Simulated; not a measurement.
# SrSn, PBE: a self-consistent calculation at fixed positions

Program: an electronic-structure code (development build), plane waves with its own PAW datasets. The system is an isolated atom, molecule or cluster in a periodic box.

## Input

Lengths are in Å, energies in eV and positions fractional. Keys for the starting density, mixing and convergence are left out.

```yaml
crystal:
  lattice:
    - [9.409962, 0.0, 0.0]
    - [0.0, 8.587615, 0.0]
    - [0.0, 0.0, 9.748377]
  atoms:
    - { symbol: Sr, position: [0.386317, 0.05405, 0.934895] }
    - { symbol: Sn, position: [0.542983, 0.935187, 0.694142] }
kpoints:
  mp_grid: { grid: [1, 1, 1], shift: [0.0, 0.0, 0.0] }
magnetization:
  spin_polarized: false
scf:
  occupations: { method: fermi_dirac }
  lower_state_search: "off"
hamiltonian:
  pseudopotentials: { kind: paw }
  xc: pbe
basis:
  ecutwfc: 420
```

## Result

- Free energy: -9564.7355 eV per cell, -4782.3677 eV per atom (its zero depends on the PAW datasets)
- Energy extrapolated to zero smearing: -9564.5933 eV per cell
- Valence electrons: 24
- k-points at the start of the run: 1
- Spin: not polarised

Electrons near each atom are the smooth valence density's integral over a sphere (radii in Å: Sr 1.40, Sn 1.40). The spheres may overlap, only waves up to 11 Å⁻¹ are summed, and the values aren't ionic charges.

| Atom | Electrons |
|---|---|
| Sr 1 | 8.00 |
| Sn 2 | 12.11 |

Long-wave Fourier components of the smooth valence density, as its integral over the cell times exp(-iG·r), in electrons:

| h k l | d, Å | Re | Im |
|---|---|---|---|
| 0 0 1 | 9.748 | 3.42 | 16.1 |
| 1 0 0 | 9.410 | -19.4 | -2.14 |
| 0 1 0 | 8.588 | 20.1 | 2.37 |
| 1 0 1 | 6.770 | -2.47 | -19.7 |
| 1 0 -1 | 6.770 | -0.39 | 7.93 |
| 0 1 1 | 6.444 | -0.65 | 9.61 |
| 0 1 -1 | 6.444 | 6.47 | -17.6 |
| 1 1 0 | 6.343 | -19.4 | -4.55 |
| 1 -1 0 | 6.343 | -13.4 | 0.90 |
| 1 1 1 | 5.317 | 0.25 | -15.3 |
| 1 1 -1 | 5.317 | -4.83 | 11.5 |
| 1 -1 1 | 5.317 | -4.48 | -18.2 |
| 1 -1 -1 | 5.317 | 4.04 | 1.91 |
| 0 0 2 | 4.874 | -3.84 | -2.02 |

This state isn't known to be the ground state.
